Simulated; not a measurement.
# Sm2Se8Ge2K2, PBE: a self-consistent calculation at fixed positions

Program: an electronic-structure code (development build), plane waves with its own PAW datasets. The cell is a slab in vacuum. It was generated, and needn't be a real material.

## Input

Lengths are in Å, energies in eV and positions fractional. Keys for the starting density, mixing and convergence are left out.

```yaml
crystal:
  lattice:
    - [8.771185, 0.0, 0.0]
    - [-1.934381, -9.49352, 0.0]
    - [0.0, 0.0, 11.785894]
  atoms:
    - { symbol: Sm, position: [0.374756, 0.662946, 0.324893] }
    - { symbol: Sm, position: [0.464589, 0.153896, 0.303839] }
    - { symbol: Se, position: [0.668628, 0.164269, 0.128261] }
    - { symbol: Se, position: [0.180799, 0.891676, 0.327771] }
    - { symbol: Se, position: [0.627652, 0.899006, 0.338434] }
    - { symbol: Se, position: [0.230627, 0.149811, 0.113858] }
    - { symbol: Ge, position: [0.657233, 0.920177, 0.144305] }
    - { symbol: Ge, position: [0.261059, 0.377836, 0.102445] }
    - { symbol: Se, position: [0.106765, 0.484834, 0.194746] }
    - { symbol: Se, position: [0.85744, 0.833087, 0.07313] }
    - { symbol: Se, position: [0.380152, 0.766583, 0.077941] }
    - { symbol: Se, position: [0.515539, 0.45412, 0.239421] }
    - { symbol: K, position: [0.963551, 0.141088, 0.310217] }
    - { symbol: K, position: [0.836859, 0.640898, 0.315459] }
kpoints:
  mp_grid: { grid: [2, 2, 1], shift: [0.5, 0.5, 0.0] }
magnetization:
  spin_polarized: false
scf:
  occupations: { method: fermi_dirac }
  lower_state_search: "off"
hamiltonian:
  pseudopotentials: { kind: paw }
  xc: pbe
basis:
  ecutwfc: 420
```

## Result

- Free energy: -71906.8760 eV per cell, -5136.2054 eV per atom (its zero depends on the PAW datasets)
- Energy extrapolated to zero smearing: -71905.9782 eV per cell
- Valence electrons: 206
- k-points at the start of the run: 2
- Spin: not polarised

Electrons near each atom are the smooth valence density's integral over a sphere (radii in Å: Sm 1.40, Se 1.40, Ge 1.40, K 1.40). The spheres may overlap, only waves up to 11 Å⁻¹ are summed, and the values aren't ionic charges.

| Atom | Electrons |
|---|---|
| Sm 1 | 13.67 |
| Sm 2 | 13.66 |
| Se 3 | 15.04 |
| Se 4 | 14.84 |
| Se 5 | 15.16 |
| Se 6 | 15.07 |
| Ge 7 | 13.14 |
| Ge 8 | 13.17 |
| Se 9 | 15.16 |
| Se 10 | 14.94 |
| Se 11 | 14.75 |
| Se 12 | 15.03 |
| K 13 | 7.81 |
| K 14 | 7.81 |

Long-wave Fourier components of the smooth valence density, as its integral over the cell times exp(-iG·r), in electrons:

| h k l | d, Å | Re | Im |
|---|---|---|---|
| 0 0 1 | 11.786 | 42.4 | -155 |
| 0 1 0 | 9.493 | 23.5 | 13.8 |
| 1 0 0 | 8.595 | -34.9 | -18.0 |
| 0 1 1 | 7.393 | 7.45 | -20.3 |
| 0 1 -1 | 7.393 | -2.74 | 3.56 |
| 1 -1 0 | 7.118 | 5.18 | 27.1 |
| 1 0 1 | 6.944 | -13.2 | 24.4 |
| 1 0 -1 | 6.944 | 13.1 | -33.2 |
| 1 -1 1 | 6.093 | 27.6 | 15.8 |
| 1 -1 -1 | 6.093 | -7.01 | 16.9 |
| 0 0 2 | 5.893 | -50.0 | -32.7 |
| 1 1 0 | 5.819 | -16.1 | 26.5 |
| 1 1 1 | 5.218 | 3.64 | 28.6 |
| 1 1 -1 | 5.218 | -35.9 | 8.93 |

This state isn't known to be the ground state.
